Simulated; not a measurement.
# CrF6K2Na, PBE: a self-consistent calculation at fixed positions

Program: an electronic-structure code (development build), plane waves with its own PAW datasets. The cell matches entry 1518171 of the Crystallography Open Database, at 1.012 times its volume per atom.

## Input

Lengths are in Å, energies in eV and positions fractional. Keys for the starting density, mixing and convergence are left out.

```yaml
crystal:
  lattice:
    - [0.0, 4.153342, 4.153342]
    - [4.153342, 0.0, 4.153342]
    - [4.153342, 4.153342, 0.0]
  atoms:
    - { symbol: Cr, position: [0.0, 0.0, 0.0] }
    - { symbol: F, position: [0.7707, 0.2293, 0.2293] }
    - { symbol: F, position: [0.2293, 0.7707, 0.2293] }
    - { symbol: F, position: [0.2293, 0.7707, 0.7707] }
    - { symbol: F, position: [0.7707, 0.2293, 0.7707] }
    - { symbol: F, position: [0.2293, 0.2293, 0.7707] }
    - { symbol: F, position: [0.7707, 0.7707, 0.2293] }
    - { symbol: K, position: [0.25, 0.25, 0.25] }
    - { symbol: K, position: [0.75, 0.75, 0.75] }
    - { symbol: Na, position: [0.5, 0.5, 0.5] }
kpoints:
  mp_grid: { grid: [4, 4, 4], shift: [0.0, 0.0, 0.0] }
magnetization:
  spin_polarized: false
scf:
  occupations: { method: fermi_dirac }
  lower_state_search: "off"
hamiltonian:
  pseudopotentials: { kind: paw }
  xc: pbe
basis:
  ecutwfc: 420
```

## Result

- Free energy: -12799.7152 eV per cell, -1279.9715 eV per atom (its zero depends on the PAW datasets)
- Energy extrapolated to zero smearing: -12799.5113 eV per cell
- Valence electrons: 83
- k-points at the start of the run: 8
- Spin: not polarised

Electrons near each atom are the smooth valence density's integral over a sphere (radii in Å: Cr 1.40, F 0.96, K 1.40, Na 1.40). The spheres may overlap, only waves up to 11 Å⁻¹ are summed, and the values aren't ionic charges.

| Atom | Electrons |
|---|---|
| Cr 1 | 14.48 |
| F 2 | 6.73 |
| F 3 | 6.73 |
| F 4 | 6.73 |
| F 5 | 6.73 |
| F 6 | 6.73 |
| F 7 | 6.73 |
| K 8 | 7.82 |
| K 9 | 7.82 |
| Na 10 | 8.50 |

Long-wave Fourier components of the smooth valence density, as its integral over the cell times exp(-iG·r), in electrons:

| h k l | d, Å | Re | Im |
|---|---|---|---|
| 0 0 1 | 4.796 | 8.79 | 0.00 |
| 0 1 0 | 4.796 | 8.79 | 0.00 |
| 1 0 0 | 4.796 | 8.79 | 0.00 |
| 1 1 1 | 4.796 | 8.79 | 0.00 |
| 0 1 1 | 4.153 | 18.5 | 0.00 |
| 1 0 1 | 4.153 | 18.5 | 0.00 |
| 1 1 0 | 4.153 | 18.5 | 0.00 |
| 0 1 -1 | 2.937 | 15.5 | 0.00 |
| 1 0 -1 | 2.937 | 15.5 | 0.00 |
| 1 1 2 | 2.937 | 15.5 | 0.00 |
| 1 2 1 | 2.937 | 15.5 | 0.00 |
| 1 -1 0 | 2.937 | 15.5 | 0.00 |
| 2 1 1 | 2.937 | 15.5 | 0.00 |
| 0 1 2 | 2.505 | 0.82 | 0.00 |

This state isn't known to be the ground state.
